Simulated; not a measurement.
# Ti2Pd2, r2SCAN: a self-consistent calculation at fixed positions

Program: an electronic-structure code (development build), plane waves with its own PAW datasets. The cell is strained, with displaced atoms. It was generated, and needn't be a real material.

## Input

Lengths are in Å, energies in eV and positions fractional. Keys for the starting density, mixing and convergence are left out.

```yaml
crystal:
  lattice:
    - [6.594498, -0.063363, 0.009321]
    - [-0.031682, 3.198212, -0.008339]
    - [0.00466, -0.008339, 3.210322]
  atoms:
    - { symbol: Ti, position: [0.215711, 0.503458, 0.541196] }
    - { symbol: Ti, position: [0.756026, 0.566796, 0.441635] }
    - { symbol: Pd, position: [0.977418, 0.070683, 0.959463] }
    - { symbol: Pd, position: [0.459406, 0.882231, 0.023624] }
kpoints:
  mp_grid: { grid: [3, 6, 6], shift: [0.0, 0.0, 0.5] }
magnetization:
  spin_polarized: false
scf:
  occupations: { method: fermi_dirac }
  lower_state_search: "off"
hamiltonian:
  pseudopotentials: { kind: paw }
  xc: r2scan
basis:
  ecutwfc: 500
```

## Result

- Free energy: -18981.5734 eV per cell, -4745.3934 eV per atom (its zero depends on the PAW datasets)
- Energy extrapolated to zero smearing: -18981.4813 eV per cell
- Valence electrons: 60
- k-points at the start of the run: 54
- Spin: not polarised

Electrons near each atom are the smooth valence density's integral over a sphere (radii in Å: Ti 1.40, Pd 1.40). The spheres may overlap, only waves up to 11 Å⁻¹ are summed, and the values aren't ionic charges.

| Atom | Electrons |
|---|---|
| Ti 1 | 10.88 |
| Ti 2 | 10.76 |
| Pd 3 | 17.53 |
| Pd 4 | 17.37 |

Long-wave Fourier components of the smooth valence density, as its integral over the cell times exp(-iG·r), in electrons:

| h k l | d, Å | Re | Im |
|---|---|---|---|
| 1 0 0 | 6.593 | 3.02 | -1.58 |
| 2 0 0 | 3.297 | 8.12 | 6.99 |
| 0 0 1 | 3.210 | 9.57 | 0.50 |
| 0 1 0 | 3.198 | 5.56 | 6.28 |
| 1 -1 0 | 2.900 | 0.37 | 11.9 |
| 1 0 1 | 2.889 | 1.70 | 3.55 |
| 1 0 -1 | 2.883 | -5.14 | -5.91 |
| 1 1 0 | 2.855 | 0.24 | -12.2 |
| 2 -1 0 | 2.318 | 25.9 | 8.31 |
| 2 0 1 | 2.303 | 26.9 | 10.3 |
| 2 0 -1 | 2.297 | 25.3 | 6.84 |
| 2 1 0 | 2.273 | 21.4 | 6.46 |
| 0 1 -1 | 2.271 | 21.5 | -1.47 |
| 0 1 1 | 2.260 | 26.6 | 1.40 |

This state isn't known to be the ground state.
